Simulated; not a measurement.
# BYbRh3, r2SCAN: a self-consistent calculation at fixed positions

Program: an electronic-structure code (development build), plane waves with its own PAW datasets. The cell matches entry 1511320 of the Crystallography Open Database, at 1.025 times its volume per atom.

## Input

Lengths are in Å, energies in eV and positions fractional. Keys for the starting density, mixing and convergence are left out.

```yaml
crystal:
  lattice:
    - [4.17386369, 0.0, 0.0]
    - [0.0, 4.17386369, 0.0]
    - [0.0, 0.0, 4.17386369]
  atoms:
    - { symbol: B, position: [0.5, 0.5, 0.5] }
    - { symbol: Yb, position: [0.0, 0.0, 0.0] }
    - { symbol: Rh, position: [0.0, 0.5, 0.5] }
    - { symbol: Rh, position: [0.5, 0.0, 0.5] }
    - { symbol: Rh, position: [0.5, 0.5, 0.0] }
kpoints:
  mp_grid: { grid: [4, 4, 4], shift: [0.5, 0.5, 0.5] }
magnetization:
  spin_polarized: false
scf:
  occupations: { method: fermi_dirac }
  lower_state_search: standard
hamiltonian:
  pseudopotentials: { kind: paw }
  xc: r2scan
basis:
  ecutwfc: 500
```

## Result

- Free energy: -33211.5935 eV per cell, -6642.3187 eV per atom (its zero depends on the PAW datasets)
- Energy extrapolated to zero smearing: -33211.4453 eV per cell
- Valence electrons: 78
- k-points at the start of the run: 4
- Spin: not polarised

Electrons near each atom are the smooth valence density's integral over a sphere (radii in Å: B 1.15, Yb 1.40, Rh 1.40). The spheres may overlap, only waves up to 11 Å⁻¹ are summed, and the values aren't ionic charges.

| Atom | Electrons |
|---|---|
| B 1 | 3.46 |
| Yb 2 | 22.14 |
| Rh 3 | 16.48 |
| Rh 4 | 16.48 |
| Rh 5 | 16.48 |

Long-wave Fourier components of the smooth valence density, as its integral over the cell times exp(-iG·r), in electrons:

| h k l | d, Å | Re | Im |
|---|---|---|---|
| 0 0 1 | 4.174 | 4.02 | 0.00 |
| 0 1 0 | 4.174 | 4.02 | 0.00 |
| 1 0 0 | 4.174 | 4.02 | 0.00 |
| 0 1 1 | 2.951 | 6.95 | 0.00 |
| 0 1 -1 | 2.951 | 6.95 | 0.00 |
| 1 0 1 | 2.951 | 6.95 | 0.00 |
| 1 0 -1 | 2.951 | 6.95 | 0.00 |
| 1 1 0 | 2.951 | 6.95 | 0.00 |
| 1 -1 0 | 2.951 | 6.95 | 0.00 |
| 1 1 1 | 2.410 | 38.9 | 0.00 |
| 1 1 -1 | 2.410 | 38.9 | 0.00 |
| 1 -1 1 | 2.410 | 38.9 | 0.00 |
| 1 -1 -1 | 2.410 | 38.9 | 0.00 |
| 0 0 2 | 2.087 | 34.2 | 0.00 |

This state isn't known to be the ground state.
